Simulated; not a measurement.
# Ca6As6, a composed functional: a self-consistent calculation at fixed positions

Program: an electronic-structure code (development build), plane waves with its own PAW datasets. The cell is strained, with displaced atoms. It was generated, and needn't be a real material.

## Input

Lengths are in Å, energies in eV and positions fractional. Keys for the starting density, mixing and convergence are left out.

```yaml
crystal:
  lattice:
    - [7.842655, -0.040052, -0.00321]
    - [-3.956013, 6.744341, 0.094346]
    - [-0.002418, 0.080691, 5.942077]
  atoms:
    - { symbol: Ca, position: [0.66031, 0.006611, 0.508369] }
    - { symbol: Ca, position: [0.349243, 0.350716, 0.495632] }
    - { symbol: Ca, position: [0.009728, 0.640284, 0.504058] }
    - { symbol: As, position: [0.991822, 0.996496, 0.298258] }
    - { symbol: As, position: [0.001711, 0.996342, 0.698658] }
    - { symbol: As, position: [0.337128, 0.667482, 0.219881] }
    - { symbol: As, position: [0.336765, 0.661653, 0.790323] }
    - { symbol: As, position: [0.662426, 0.329502, 0.192887] }
    - { symbol: As, position: [0.669399, 0.33303, 0.78886] }
    - { symbol: Ca, position: [0.303422, 0.9985, 0.001807] }
    - { symbol: Ca, position: [0.690975, 0.687337, 0.997745] }
    - { symbol: Ca, position: [0.997556, 0.313487, 0.007242] }
kpoints:
  mp_grid: { grid: [3, 3, 3], shift: [0.0, 0.5, 0.0] }
magnetization:
  spin_polarized: false
scf:
  occupations: { method: cold, width: 0.0664 }
  lower_state_search: "off"
hamiltonian:
  pseudopotentials: { kind: paw }
  xc:
    exchange: { pbe: { weight: 1.0, kappa: 0.988, mu: 0.2159 } }
    correlation: pbesol
basis:
  ecutwfc: 420
```

## Result

- Free energy: -40113.8255 eV per cell, -3342.8188 eV per atom (its zero depends on the PAW datasets)
- Energy extrapolated to zero smearing: -40113.8255 eV per cell
- Valence electrons: 150
- k-points at the start of the run: 14
- Spin: not polarised

Electrons near each atom are the smooth valence density's integral over a sphere (radii in Å: Ca 1.40, As 1.40). The spheres may overlap, only waves up to 11 Å⁻¹ are summed, and the values aren't ionic charges.

| Atom | Electrons |
|---|---|
| Ca 1 | 8.46 |
| Ca 2 | 8.45 |
| Ca 3 | 8.44 |
| As 4 | 14.24 |
| As 5 | 14.24 |
| As 6 | 14.14 |
| As 7 | 14.14 |
| As 8 | 14.21 |
| As 9 | 14.21 |
| Ca 10 | 8.48 |
| Ca 11 | 8.50 |
| Ca 12 | 8.50 |

Long-wave Fourier components of the smooth valence density, as the integral over the cell of the density times exp(-iG·r), in electrons:

| h k l | d, Å | Re | Im |
|---|---|---|---|
| 1 -1 0 | 6.804 | 0.72 | 0.98 |
| 1 0 0 | 6.744 | 0.93 | 0.61 |
| 0 1 0 | 6.722 | -0.02 | -0.30 |
| 0 0 1 | 5.940 | 5.64 | 0.25 |
| 0 1 1 | 4.513 | -10.8 | -1.70 |
| 1 -1 -1 | 4.507 | -11.2 | -2.27 |
| 1 0 1 | 4.487 | -11.7 | 1.83 |
| 1 -1 1 | 4.444 | -9.13 | -2.93 |
| 1 0 -1 | 4.429 | -10.3 | 1.71 |
| 0 1 -1 | 4.392 | -10.5 | -0.86 |
| 2 -1 0 | 3.921 | 48.4 | -0.63 |
| 1 -2 0 | 3.908 | 51.4 | -2.18 |
| 1 1 0 | 3.874 | 51.0 | 1.57 |
| 2 -2 0 | 3.402 | -0.22 | 0.53 |

This state isn't known to be the ground state.
